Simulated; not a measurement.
# Fe2F4SrRh, PBE +U: a self-consistent calculation at fixed positions

Program: an electronic-structure code (development build), plane waves with its own PAW datasets. The cell is a stack of two films. It was generated, and needn't be a real material.

## Input

Lengths are in Å, energies in eV and positions fractional. Keys for the starting density, mixing and convergence are left out.

```yaml
crystal:
  lattice:
    - [4.153944, -0.056894, -0.029535]
    - [-0.047426, 3.416051, 0.055605]
    - [-0.060387, 0.136386, 8.524731]
  atoms:
    - { symbol: Fe, position: [0.530691, 0.663088, 0.532274] }
    - { symbol: Fe, position: [0.018343, 0.163624, 0.236785] }
    - { symbol: F, position: [0.821059, 0.675727, 0.115335] }
    - { symbol: F, position: [0.326646, 0.161397, 0.052934] }
    - { symbol: F, position: [0.220851, 0.662423, 0.354592] }
    - { symbol: F, position: [0.73193, 0.174127, 0.413044] }
    - { symbol: Sr, position: [0.860083, 0.760451, 0.895137] }
    - { symbol: Rh, position: [0.366948, 0.252037, 0.699183] }
kpoints:
  mp_grid: { grid: [4, 5, 2], shift: [0.5, 0.0, 0.5] }
magnetization:
  spin_polarized: true
scf:
  occupations: { method: fermi_dirac }
hamiltonian:
  pseudopotentials: { kind: paw }
  xc: pbe
  hubbard:
    projectors: all-electron-ortho-atomic
    sites: [{ species: Fe, l: d, u_eff: 3.1 }]
basis:
  ecutwfc: 420
```

## Result

- Free energy: -22138.5902 eV per cell, -2767.3238 eV per atom (its zero depends on the PAW datasets)
- Energy extrapolated to zero smearing: -22138.5760 eV per cell
- Valence electrons: 87
- k-points at the start of the run: 20
- Spin: collinear
- Total spin moment of the cell: about 0.9 μB

Electrons near each atom are the smooth valence density's integral over a sphere (radii in Å: Fe 1.40, F 0.96, Sr 1.40, Rh 1.40). The spheres may overlap, only waves up to 11 Å⁻¹ are summed, and the values aren't ionic charges. The spin moments are the program's own, from other spheres that don't overlap.

| Atom | Electrons | Spin moment, μB |
|---|---|---|
| Fe 1 | 15.75 | 3.36 |
| Fe 2 | 15.34 | -3.33 |
| F 3 | 6.83 | -0.04 |
| F 4 | 6.69 | -0.03 |
| F 5 | 6.74 | 0.01 |
| F 6 | 6.74 | -0.01 |
| Sr 7 | 8.46 | 0.01 |
| Rh 8 | 16.43 | 0.67 |

Long-wave Fourier components of the smooth valence density, as its integral over the cell times exp(-iG·r), in electrons:

| h k l | d, Å | Re | Im |
|---|---|---|---|
| 0 0 1 | 8.521 | -10.1 | -7.03 |
| 0 0 2 | 4.260 | -3.18 | -7.83 |
| 1 0 0 | 4.152 | -4.63 | -3.86 |
| 1 0 -1 | 3.753 | 13.5 | 23.6 |
| 1 0 1 | 3.713 | 22.1 | -20.3 |
| 0 1 0 | 3.414 | 0.21 | -6.47 |
| 0 1 1 | 3.204 | 5.92 | -7.91 |
| 0 1 -1 | 3.135 | 8.49 | 3.04 |
| 1 0 -2 | 2.994 | -11.6 | 1.57 |
| 1 0 2 | 2.954 | -21.9 | 20.2 |
| 0 0 3 | 2.840 | 0.28 | -1.31 |
| 0 1 2 | 2.707 | -12.6 | 21.8 |
| 1 -1 0 | 2.673 | 20.3 | 2.59 |
| 0 1 -2 | 2.623 | -0.76 | 17.8 |

This state isn't known to be the ground state.
